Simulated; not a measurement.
# VO2Ca2Cl2, r2SCAN with spin-orbit coupling: a self-consistent calculation at fixed positions

Program: an electronic-structure code (development build), plane waves with its own PAW datasets. The cell is a known structure type with other elements put in, at an estimated volume. It was generated, and needn't be a real material.

## Input

Lengths are in Å, energies in eV and positions fractional. Keys for the starting density, mixing and convergence are left out.

```yaml
crystal:
  lattice:
    - [0.0, 3.850435, 0.0]
    - [3.850435, 0.0, 0.0]
    - [1.925218, 1.925218, -7.457355]
  atoms:
    - { symbol: V, position: [0.0, 0.0, 0.0], spin: 2, spin_axis: [0.78296, -0.16061, 0.60098] }
    - { symbol: O, position: [0.5, 0.0, 0.0] }
    - { symbol: O, position: [0.0, 0.5, 0.0] }
    - { symbol: Ca, position: [0.3957, 0.3957, 0.2086] }
    - { symbol: Ca, position: [0.6043, 0.6043, 0.7914] }
    - { symbol: Cl, position: [0.1826, 0.1826, 0.6348] }
    - { symbol: Cl, position: [0.8174, 0.8174, 0.3652] }
kpoints:
  mp_grid: { grid: [5, 5, 3], shift: [0.5, 0.5, 0.0] }
magnetization:
  noncollinear: true
  spin_orbit: true
scf:
  occupations: { method: fermi_dirac, width: 0.0621 }
hamiltonian:
  pseudopotentials: { kind: paw_fr }
  xc: r2scan
basis:
  ecutwfc: 500
```

## Result

- Free energy: -9874.4304 eV per cell, -1410.6329 eV per atom (its zero depends on the PAW datasets)
- Energy extrapolated to zero smearing: -9874.4067 eV per cell
- Valence electrons: 59
- k-points at the start of the run: 38
- Spin: spinor wavefunctions
- Total spin moment of the cell: about (2.4, -0.5, 1.8) μB

Electrons near each atom are the smooth valence density's integral over a sphere (radii in Å: V 1.40, O 0.95, Ca 1.40, Cl 1.28). The spheres may overlap, only waves up to 11 Å⁻¹ are summed, and the values aren't ionic charges. The spin moments are the program's own, under a smooth weight round each atom that overlaps its neighbours', so an atom can show some of a neighbour's spin and they needn't add up to the total.

| Atom | Electrons | Spin moment (x, y, z), μB |
|---|---|---|
| V 1 | 13.15 | 1.70, -0.35, 1.30 |
| O 2 | 5.84 | 0.25, -0.05, 0.19 |
| O 3 | 5.84 | 0.25, -0.05, 0.19 |
| Ca 4 | 8.49 | 0.04, -0.01, 0.03 |
| Ca 5 | 8.49 | 0.04, -0.01, 0.03 |
| Cl 6 | 6.29 | 0.03, -0.01, 0.02 |
| Cl 7 | 6.29 | 0.03, -0.01, 0.02 |

Long-wave Fourier components of the smooth valence density, as its integral over the cell times exp(-iG·r), in electrons:

| h k l | d, Å | Re | Im |
|---|---|---|---|
| 0 0 1 | 7.457 | 19.7 | 0.00 |
| 0 0 2 | 3.729 | 7.33 | 0.00 |
| 0 1 1 | 3.728 | 2.87 | 0.00 |
| 1 0 1 | 3.728 | 2.87 | 0.00 |
| 0 1 0 | 3.728 | 2.87 | 0.00 |
| 1 0 0 | 3.728 | 2.87 | 0.00 |
| 0 1 2 | 3.044 | 5.90 | 0.00 |
| 1 0 2 | 3.044 | 5.90 | 0.00 |
| 0 1 -1 | 3.044 | 5.90 | 0.00 |
| 1 0 -1 | 3.044 | 5.90 | 0.00 |
| 1 -1 0 | 2.723 | 15.6 | 0.00 |
| 1 1 1 | 2.723 | 15.6 | 0.00 |
| 1 1 2 | 2.558 | -1.72 | 0.00 |
| 1 -1 1 | 2.558 | -1.72 | 0.00 |

A later search on this cell and these settings reached a state 4.9 meV per atom lower, so the state above isn't the ground state.
